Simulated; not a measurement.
# Cl2O8As2Cr4, PBE +U: a self-consistent calculation at fixed positions

Program: an electronic-structure code (development build), plane waves with its own PAW datasets. The cell is a known structure type with other elements put in, at an estimated volume. It was generated, and needn't be a real material.

## Input

Lengths are in Å, energies in eV and positions fractional. Keys for the starting density, mixing and convergence are left out.

```yaml
crystal:
  lattice:
    - [6.87212379, 0.0, 0.0]
    - [0.0, 6.58545178, 0.0]
    - [-0.09628961, 0.0, 4.92541454]
  atoms:
    - { symbol: Cl, position: [0.2414, 0.25, 0.8378] }
    - { symbol: Cl, position: [0.7586, 0.75, 0.1622] }
    - { symbol: O, position: [0.4494, 0.75, 0.6683] }
    - { symbol: O, position: [0.5506, 0.25, 0.3317] }
    - { symbol: As, position: [0.2373, 0.75, 0.5088] }
    - { symbol: As, position: [0.7627, 0.25, 0.4912] }
    - { symbol: O, position: [0.0641, 0.75, 0.7567] }
    - { symbol: O, position: [0.9359, 0.25, 0.2433] }
    - { symbol: O, position: [0.1987, 0.5448, 0.3086] }
    - { symbol: O, position: [0.8013, 0.0448, 0.6914] }
    - { symbol: O, position: [0.8013, 0.4552, 0.6914] }
    - { symbol: O, position: [0.1987, 0.9552, 0.3086] }
    - { symbol: Cr, position: [0.0, 0.0, 0.0], spin: 3.0 }
    - { symbol: Cr, position: [0.0, 0.5, 0.0], spin: 3.0 }
    - { symbol: Cr, position: [0.2736, 0.25, 0.3535], spin: 3.0 }
    - { symbol: Cr, position: [0.7264, 0.75, 0.6465], spin: 3.0 }
kpoints:
  mp_grid: { grid: [3, 3, 4], shift: [0.0, 0.0, 0.5] }
magnetization:
  spin_polarized: true
scf:
  occupations: { method: fermi_dirac }
hamiltonian:
  pseudopotentials: { kind: paw }
  xc: pbe
  hubbard:
    projectors: all-electron-ortho-atomic
    sites: [{ species: Cr, l: d, u_eff: 2.48 }]
total_charge: 1
basis:
  ecutwfc: 420
```

## Result

- Free energy: -29925.7909 eV per cell, -1870.3619 eV per atom (its zero depends on the PAW datasets)
- Energy extrapolated to zero smearing: -29925.7342 eV per cell
- Valence electrons: 147
- k-points at the start of the run: 12
- Spin: collinear
- Total spin moment of the cell: about -0.6 μB

Electrons near each atom are the smooth valence density's integral over a sphere (radii in Å: Cl 1.28, O 0.95, As 1.40, Cr 1.40). The spheres may overlap, only waves up to 11 Å⁻¹ are summed, and the values aren't ionic charges. The spin moments are the program's own, from other spheres that don't overlap.

| Atom | Electrons | Spin moment, μB |
|---|---|---|
| Cl 1 | 6.34 | -0.04 |
| Cl 2 | 6.34 | -0.04 |
| O 3 | 5.83 | 0.00 |
| O 4 | 5.83 | 0.00 |
| As 5 | 16.78 | 0.00 |
| As 6 | 16.78 | 0.00 |
| O 7 | 5.81 | 0.00 |
| O 8 | 5.81 | 0.00 |
| O 9 | 5.84 | 0.00 |
| O 10 | 5.84 | 0.00 |
| O 11 | 5.84 | 0.00 |
| O 12 | 5.84 | 0.00 |
| Cr 13 | 13.38 | -3.01 |
| Cr 14 | 13.38 | -3.01 |
| Cr 15 | 13.42 | 2.73 |
| Cr 16 | 13.42 | 2.73 |

Long-wave Fourier components of the smooth valence density, as its integral over the cell times exp(-iG·r), in electrons:

| h k l | d, Å | Re | Im |
|---|---|---|---|
| 1 0 0 | 6.871 | 31.1 | 0.00 |
| 0 0 1 | 4.925 | -22.2 | 0.00 |
| 1 1 0 | 4.754 | 4.18 | 0.00 |
| 1 -1 0 | 4.754 | -4.18 | 0.00 |
| 1 0 -1 | 4.041 | 43.8 | 0.00 |
| 1 0 1 | 3.966 | 5.81 | 0.00 |
| 0 1 1 | 3.944 | -24.0 | 0.00 |
| 0 1 -1 | 3.944 | 24.0 | 0.00 |
| 1 1 -1 | 3.444 | -19.9 | 0.00 |
| 1 -1 -1 | 3.444 | 19.9 | 0.00 |
| 2 0 0 | 3.435 | -28.9 | 0.00 |
| 1 1 1 | 3.398 | -12.9 | 0.00 |
| 1 -1 1 | 3.398 | 12.9 | 0.00 |
| 0 2 0 | 3.293 | -31.2 | 0.00 |

This state isn't known to be the ground state.
